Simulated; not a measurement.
# MnBr2, r2SCAN: a self-consistent calculation at fixed positions

Program: an electronic-structure code (development build), plane waves with its own PAW datasets. The cell is a slab in vacuum. It was generated, and needn't be a real material.

## Input

Lengths are in Å, energies in eV and positions fractional. Keys for the starting density, mixing and convergence are left out.

```yaml
crystal:
  lattice:
    - [3.66891, 0.0, 0.0]
    - [-0.018861, -6.113383, 0.0]
    - [0.0, 0.0, 19.25447551]
  atoms:
    - { symbol: Mn, position: [0.328619, 0.923785, 0.5585442] }
    - { symbol: Br, position: [0.852098, 0.248417, 0.49939997] }
    - { symbol: Br, position: [0.337479, 0.776668, 0.44145581] }
kpoints:
  mp_grid: { grid: [5, 3, 1], shift: [0.5, 0.5, 0.0] }
magnetization:
  spin_polarized: true
scf:
  occupations: { method: fermi_dirac }
hamiltonian:
  pseudopotentials: { kind: paw }
  xc: r2scan
efield:
  axis: 3
  dipole_correction: true
  amplitude: 0.157
basis:
  ecutwfc: 500
```

## Result

- Free energy: -9489.9980 eV per cell, -3163.3327 eV per atom (its zero depends on the PAW datasets)
- Energy extrapolated to zero smearing: -9489.9666 eV per cell
- Valence electrons: 29
- k-points at the start of the run: 8
- Spin: collinear
- Total spin moment of the cell: about 5.0 μB

Electrons near each atom are the smooth valence density's integral over a sphere (radii in Å: Mn 1.40, Br 1.40). The spheres may overlap, only waves up to 11 Å⁻¹ are summed, and the values aren't ionic charges. The spin moments are the program's own, from other spheres that don't overlap.

| Atom | Electrons | Spin moment, μB |
|---|---|---|
| Mn 1 | 13.65 | 4.34 |
| Br 2 | 5.96 | 0.02 |
| Br 3 | 6.02 | -0.03 |

Long-wave Fourier components of the smooth valence density, as its integral over the cell times exp(-iG·r), in electrons:

| h k l | d, Å | Re | Im |
|---|---|---|---|
| 0 0 1 | 19.255 | -27.1 | 2.69 |
| 0 0 2 | 9.627 | 21.9 | -5.02 |
| 0 0 3 | 6.418 | -14.7 | 6.68 |
| 0 1 0 | 6.113 | 12.7 | 5.88 |
| 0 1 1 | 5.827 | -11.9 | -1.31 |
| 0 1 -1 | 5.827 | -11.6 | -8.87 |
| 0 1 2 | 5.161 | 9.52 | -3.96 |
| 0 1 -2 | 5.161 | 8.71 | 9.84 |
| 0 0 4 | 4.814 | 6.97 | -7.48 |
| 0 1 3 | 4.427 | -6.14 | 8.84 |
| 0 1 -3 | 4.427 | -4.54 | -8.88 |
| 0 0 5 | 3.851 | -0.12 | 7.26 |
| 0 1 4 | 3.782 | 2.46 | -12.3 |
| 0 1 -4 | 3.782 | -0.04 | 6.51 |

This state isn't known to be the ground state.
